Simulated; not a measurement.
# NiF6Pd, LDA: a self-consistent calculation at fixed positions

Program: an electronic-structure code (development build), plane waves with its own PAW datasets. The cell is a crystal's, with a point defect. It was generated, and needn't be a real material.

## Input

Lengths are in Å, energies in eV and positions fractional. Keys for the starting density, mixing and convergence are left out.

```yaml
crystal:
  lattice:
    - [4.911077, 0.275183, -0.089451]
    - [-2.217223, 4.092247, -0.084565]
    - [-2.458838, 1.134268, 4.637222]
  atoms:
    - { symbol: Ni, position: [0.501269, 0.50086, 0.507386] }
    - { symbol: F, position: [0.244676, 0.124569, 0.744432] }
    - { symbol: F, position: [0.890331, 0.368911, 0.771461] }
    - { symbol: F, position: [0.62863, 0.757385, 0.748921] }
    - { symbol: F, position: [0.738182, 0.862754, 0.253321] }
    - { symbol: F, position: [0.124803, 0.635792, 0.249005] }
    - { symbol: F, position: [0.37512, 0.24388, 0.254543] }
    - { symbol: Pd, position: [0.012532, 0.009278, 0.99393] }
kpoints:
  mp_grid: { grid: [4, 5, 4], shift: [0.0, 0.0, 0.5] }
magnetization:
  spin_polarized: false
scf:
  occupations: { method: fermi_dirac, width: 0.0168 }
hamiltonian:
  pseudopotentials: { kind: paw }
  xc: lda
basis:
  ecutwfc: 420
```

## Result

- Free energy: -17374.0129 eV per cell, -2171.7516 eV per atom (its zero depends on the PAW datasets)
- Energy extrapolated to zero smearing: -17374.0084 eV per cell
- Valence electrons: 78
- k-points at the start of the run: 40
- Spin: not polarised

Electrons near each atom are the smooth valence density's integral over a sphere (radii in Å: Ni 1.38, F 0.96, Pd 1.40). The spheres may overlap, only waves up to 11 Å⁻¹ are summed, and the values aren't ionic charges.

| Atom | Electrons |
|---|---|
| Ni 1 | 18.16 |
| F 2 | 6.66 |
| F 3 | 6.75 |
| F 4 | 6.71 |
| F 5 | 6.61 |
| F 6 | 6.71 |
| F 7 | 6.71 |
| Pd 8 | 18.29 |

Long-wave Fourier components of the smooth valence density, as its integral over the cell times exp(-iG·r), in electrons:

| h k l | d, Å | Re | Im |
|---|---|---|---|
| 0 0 1 | 4.628 | -0.79 | 1.16 |
| 1 0 0 | 4.162 | -1.09 | -1.29 |
| 0 1 0 | 4.090 | -0.65 | -0.23 |
| 1 -1 -1 | 3.873 | -1.10 | -1.44 |
| 1 0 -1 | 3.846 | 33.0 | -1.40 |
| 0 1 1 | 3.508 | 31.5 | -1.07 |
| 1 -1 0 | 3.492 | 31.5 | 0.15 |
| 0 1 -1 | 2.755 | 17.7 | -1.09 |
| 1 0 1 | 2.661 | 19.6 | 0.37 |
| 1 -1 -2 | 2.629 | 18.6 | 1.01 |
| 1 1 0 | 2.556 | 7.64 | -2.10 |
| 2 -1 -1 | 2.443 | 8.76 | -1.16 |
| 1 0 -2 | 2.419 | -1.57 | -2.86 |
| 1 -2 -1 | 2.323 | 7.87 | 0.19 |

This state isn't known to be the ground state.
